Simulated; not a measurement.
# Lu2Sb4, a composed functional: a self-consistent calculation at fixed positions

Program: an electronic-structure code (development build), plane waves with its own PAW datasets. The cell is a known structure type with other elements put in, at an estimated volume. It was generated, and needn't be a real material.

## Input

Lengths are in Å, energies in eV and positions fractional. Keys for the starting density, mixing and convergence are left out.

```yaml
crystal:
  lattice:
    - [0.0, 4.323497, 4.323497]
    - [4.323497, 0.0, 4.323497]
    - [4.323497, 4.323497, 0.0]
  atoms:
    - { symbol: Lu, position: [0.0, 0.0, 0.0] }
    - { symbol: Lu, position: [0.25, 0.25, 0.25] }
    - { symbol: Sb, position: [0.625, 0.625, 0.625] }
    - { symbol: Sb, position: [0.125, 0.625, 0.625] }
    - { symbol: Sb, position: [0.625, 0.625, 0.125] }
    - { symbol: Sb, position: [0.625, 0.125, 0.625] }
kpoints:
  mp_grid: { grid: [2, 2, 2], shift: [0, 0, 0] }
magnetization:
  spin_polarized: false
scf:
  occupations: { method: fermi_dirac }
hamiltonian:
  pseudopotentials: { kind: paw }
  xc:
    exchange: hjs_pbesol
    correlation: pbesol
    exx: { coeff: 0.301, omega: 0.183 }
basis:
  ecutwfc: 420
```

## Result

The hybrid ran on the mesh above. Its free energy and density were then corrected to a 4×4×4 mesh, by adding the change that a PBEsol run showed between the two meshes.

- Free energy: -55050.9670 eV per cell, -9175.1612 eV per atom (its zero depends on the PAW datasets)
- Valence electrons: 110
- k-points at the start of the run: 3
- Spin: not polarised

Electrons near each atom are the smooth valence density's integral over a sphere (radii in Å: Lu 1.40, Sb 1.40). The spheres may overlap, only waves up to 11 Å⁻¹ are summed, and the values aren't ionic charges.

| Atom | Electrons |
|---|---|
| Lu 1 | 22.64 |
| Lu 2 | 22.64 |
| Sb 3 | 13.12 |
| Sb 4 | 13.12 |
| Sb 5 | 13.12 |
| Sb 6 | 13.12 |

Long-wave Fourier components of the smooth valence density, as its integral over the cell times exp(-iG·r), in electrons:

| h k l | d, Å | Re | Im |
|---|---|---|---|
| 0 0 1 | 4.992 | 4.15 | -4.15 |
| 0 1 0 | 4.992 | 4.15 | -4.15 |
| 1 0 0 | 4.992 | 4.15 | -4.15 |
| 1 1 1 | 4.992 | 4.15 | 4.15 |
| 0 1 -1 | 3.057 | 34.4 | 0.00 |
| 1 0 -1 | 3.057 | 34.4 | 0.00 |
| 1 1 2 | 3.057 | 34.4 | 0.00 |
| 1 2 1 | 3.057 | 34.4 | 0.00 |
| 1 -1 0 | 3.057 | 34.4 | 0.00 |
| 2 1 1 | 3.057 | 34.4 | 0.00 |
| 0 1 2 | 2.607 | 26.7 | 26.7 |
| 0 2 1 | 2.607 | 26.7 | 26.7 |
| 1 0 2 | 2.607 | 26.7 | 26.7 |
| 1 1 -1 | 2.607 | 26.7 | -26.7 |

This state isn't known to be the ground state.
